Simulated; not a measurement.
# Er4AsGe4Ni2, PBE: a self-consistent calculation at fixed positions

Program: an electronic-structure code (development build), plane waves with its own PAW datasets. The cell is a known structure type with other elements put in, then strained and with its atoms displaced. It was generated, and needn't be a real material.

## Input

Lengths are in Å, energies in eV and positions fractional. Keys for the starting density, mixing and convergence are left out.

```yaml
crystal:
  lattice:
    - [-0.002699, 4.053364, 0.016063]
    - [7.455552, -2.031617, 0.014421]
    - [2.129258, -0.026763, -6.441183]
  atoms:
    - { symbol: Er, position: [0.395221, 0.793364, 0.389489] }
    - { symbol: Er, position: [0.598989, 0.197679, 0.61742] }
    - { symbol: Er, position: [0.321657, 0.690137, 0.940319] }
    - { symbol: Er, position: [0.639956, 0.328221, 0.043486] }
    - { symbol: As, position: [0.994162, 0.011667, 0.001513] }
    - { symbol: Ge, position: [0.229526, 0.405264, 0.769564] }
    - { symbol: Ge, position: [0.747572, 0.586087, 0.318008] }
    - { symbol: Ge, position: [0.074626, 0.128216, 0.329263] }
    - { symbol: Ge, position: [0.963275, 0.893008, 0.646593] }
    - { symbol: Ni, position: [0.187192, 0.425685, 0.365682] }
    - { symbol: Ni, position: [0.812614, 0.557731, 0.625064] }
kpoints:
  mp_grid: { grid: [5, 3, 3], shift: [0.5, 0.5, 0.0] }
magnetization:
  spin_polarized: false
scf:
  occupations: { method: fermi_dirac }
  lower_state_search: "off"
hamiltonian:
  pseudopotentials: { kind: paw }
  xc: pbe
basis:
  ecutwfc: 420
```

## Result

- Free energy: -82065.0263 eV per cell, -7460.4569 eV per atom (its zero depends on the PAW datasets)
- Energy extrapolated to zero smearing: -82063.9714 eV per cell
- Valence electrons: 195
- k-points at the start of the run: 23
- Spin: not polarised

Electrons near each atom are the smooth valence density's integral over a sphere (radii in Å: Er 1.40, As 1.40, Ge 1.40, Ni 1.38). The spheres may overlap, only waves up to 11 Å⁻¹ are summed, and the values aren't ionic charges.

| Atom | Electrons |
|---|---|
| Er 1 | 20.25 |
| Er 2 | 20.17 |
| Er 3 | 20.15 |
| Er 4 | 20.25 |
| As 5 | 14.00 |
| Ge 6 | 13.39 |
| Ge 7 | 13.71 |
| Ge 8 | 13.31 |
| Ge 9 | 13.26 |
| Ni 10 | 18.00 |
| Ni 11 | 18.30 |

Long-wave Fourier components of the smooth valence density, as its integral over the cell times exp(-iG·r), in electrons:

| h k l | d, Å | Re | Im |
|---|---|---|---|
| 0 1 0 | 7.085 | -25.1 | -3.21 |
| 0 0 1 | 6.447 | -19.5 | 1.75 |
| 0 1 1 | 5.739 | 5.13 | -4.21 |
| 0 1 -1 | 4.167 | 2.14 | -4.51 |
| 1 0 0 | 3.898 | 0.04 | -4.65 |
| 1 -1 0 | 3.896 | -1.52 | -2.29 |
| 0 2 1 | 3.615 | -5.54 | 6.12 |
| 0 2 0 | 3.542 | -5.54 | 1.63 |
| 1 -1 -1 | 3.481 | -12.4 | 9.65 |
| 1 0 1 | 3.457 | -13.7 | -5.33 |
| 0 1 2 | 3.354 | -14.0 | -6.49 |
| 1 0 -1 | 3.226 | 5.36 | -6.34 |
| 0 0 2 | 3.224 | 12.5 | 10.9 |
| 1 -1 1 | 3.205 | 15.8 | -1.47 |

This state isn't known to be the ground state.
